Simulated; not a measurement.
# NaBr6YCs2, r2SCAN: a self-consistent calculation at fixed positions

Program: an electronic-structure code (development build), plane waves with its own PAW datasets. The cell matches entry 4344488 of the Crystallography Open Database, at 1.049 times its volume per atom.

## Input

Lengths are in Å, energies in eV and positions fractional. Keys for the starting density, mixing and convergence are left out.

```yaml
crystal:
  lattice:
    - [0.0, 5.743908, 5.743908]
    - [5.743908, 0.0, 5.743908]
    - [5.743908, 5.743908, 0.0]
  atoms:
    - { symbol: Na, position: [0.5, 0.5, 0.5] }
    - { symbol: Br, position: [0.7554, 0.2446, 0.2446] }
    - { symbol: Br, position: [0.2446, 0.7554, 0.2446] }
    - { symbol: Br, position: [0.2446, 0.7554, 0.7554] }
    - { symbol: Br, position: [0.7554, 0.2446, 0.7554] }
    - { symbol: Br, position: [0.2446, 0.2446, 0.7554] }
    - { symbol: Br, position: [0.7554, 0.7554, 0.2446] }
    - { symbol: "Y", position: [0.0, 0.0, 0.0] }
    - { symbol: Cs, position: [0.25, 0.25, 0.25] }
    - { symbol: Cs, position: [0.75, 0.75, 0.75] }
kpoints:
  mp_grid: { grid: [3, 3, 3], shift: [0.0, 0.0, 0.0] }
magnetization:
  spin_polarized: false
scf:
  occupations: { method: fermi_dirac }
  lower_state_search: "off"
hamiltonian:
  pseudopotentials: { kind: paw }
  xc: r2scan
basis:
  ecutwfc: 500
```

## Result

- Free energy: -33498.4157 eV per cell, -3349.8416 eV per atom (its zero depends on the PAW datasets)
- Energy extrapolated to zero smearing: -33498.4157 eV per cell
- Valence electrons: 80
- k-points at the start of the run: 4
- Spin: not polarised

Electrons near each atom are the smooth valence density's integral over a sphere (radii in Å: Na 1.40, Br 1.40, Y 1.40, Cs 1.40). The spheres may overlap, only waves up to 11 Å⁻¹ are summed, and the values aren't ionic charges.

| Atom | Electrons |
|---|---|
| Na 1 | 8.22 |
| Br 2 | 6.13 |
| Br 3 | 6.13 |
| Br 4 | 6.13 |
| Br 5 | 6.13 |
| Br 6 | 6.13 |
| Br 7 | 6.13 |
| Y 8 | 8.71 |
| Cs 9 | 6.66 |
| Cs 10 | 6.66 |

Long-wave Fourier components of the smooth valence density, as its integral over the cell times exp(-iG·r), in electrons:

| h k l | d, Å | Re | Im |
|---|---|---|---|
| 0 0 1 | 6.633 | 1.96 | 0.00 |
| 0 1 0 | 6.633 | 1.96 | 0.00 |
| 1 0 0 | 6.633 | 1.96 | 0.00 |
| 1 1 1 | 6.633 | 1.96 | 0.00 |
| 0 1 1 | 5.744 | 14.9 | 0.00 |
| 1 0 1 | 5.744 | 14.9 | 0.00 |
| 1 1 0 | 5.744 | 14.9 | 0.00 |
| 0 1 -1 | 4.062 | 14.7 | 0.00 |
| 1 0 -1 | 4.062 | 14.7 | 0.00 |
| 1 1 2 | 4.062 | 14.7 | 0.00 |
| 1 -1 0 | 4.062 | 14.7 | 0.00 |
| 1 2 1 | 4.062 | 14.7 | 0.00 |
| 2 1 1 | 4.062 | 14.7 | 0.00 |
| 0 1 2 | 3.464 | -1.28 | 0.00 |

This state isn't known to be the ground state.
